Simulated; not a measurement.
# S4GaInNa, ωPBEh: a self-consistent calculation at fixed positions

Program: an electronic-structure code (development build), plane waves with its own PAW datasets. The cell is a crystal's, with a point defect. It was generated, and needn't be a real material.

## Input

Lengths are in Å, energies in eV and positions fractional. Keys for the starting density, mixing and convergence are left out.

```yaml
crystal:
  lattice:
    - [3.998815, 0.091031, 0.015878]
    - [-1.920572, 3.355282, -0.029517]
    - [0.051609, -0.080986, 12.416976]
  atoms:
    - { symbol: S, position: [0.990407, 0.020884, 0.342762] }
    - { symbol: S, position: [0.311934, 0.605519, 0.108176] }
    - { symbol: Ga, position: [0.311013, 0.737683, 0.285002] }
    - { symbol: In, position: [0.304988, 0.717838, 0.785244] }
    - { symbol: S, position: [0.906853, 0.960149, 0.545172] }
    - { symbol: Na, position: [0.698762, 0.31965, 0.914845] }
    - { symbol: S, position: [0.377497, 0.743328, 0.612736] }
kpoints:
  mp_grid: { grid: [3, 3, 1], shift: [0, 0, 0] }
magnetization:
  spin_polarized: false
scf:
  occupations: { method: fermi_dirac }
hamiltonian:
  pseudopotentials: { kind: paw }
  xc: wpbeh
total_charge: 1
basis:
  ecutwfc: 420
```

## Result

The hybrid ran on the mesh above. Its free energy and density were then corrected to a 5×5×2 mesh, by adding the change that a PBE run showed between the two meshes.

- Free energy: -14484.9896 eV per cell, -2069.2842 eV per atom (its zero depends on the PAW datasets)
- Valence electrons: 58
- k-points at the start of the run: 5
- Spin: not polarised

Electrons near each atom are the smooth valence density's integral over a sphere (radii in Å: S 1.32, Ga 1.40, In 1.40, Na 1.40). The spheres may overlap, only waves up to 11 Å⁻¹ are summed, and the values aren't ionic charges.

| Atom | Electrons |
|---|---|
| S 1 | 5.32 |
| S 2 | 5.03 |
| Ga 3 | 12.04 |
| In 4 | 11.61 |
| S 5 | 5.22 |
| Na 6 | 8.32 |
| S 7 | 5.56 |

Long-wave Fourier components of the smooth valence density, as its integral over the cell times exp(-iG·r), in electrons:

| h k l | d, Å | Re | Im |
|---|---|---|---|
| 0 0 1 | 12.416 | -0.90 | 1.20 |
| 0 0 2 | 6.208 | -12.6 | 8.74 |
| 0 0 3 | 4.139 | 1.63 | 10.0 |
| 1 0 0 | 3.516 | -6.31 | -13.6 |
| 0 1 0 | 3.398 | -2.01 | 16.7 |
| 1 0 1 | 3.383 | -10.2 | 0.50 |
| 1 0 -1 | 3.382 | -0.04 | 6.60 |
| 1 -1 0 | 3.377 | -17.6 | 10.6 |
| 0 1 -1 | 3.288 | -12.0 | -4.21 |
| 1 -1 1 | 3.270 | -4.45 | -8.27 |
| 0 1 1 | 3.267 | -5.28 | -9.46 |
| 1 -1 -1 | 3.247 | -10.3 | -1.14 |
| 0 0 4 | 3.104 | 1.04 | -13.7 |
| 1 0 2 | 3.060 | 2.39 | 17.4 |

This state isn't known to be the ground state.
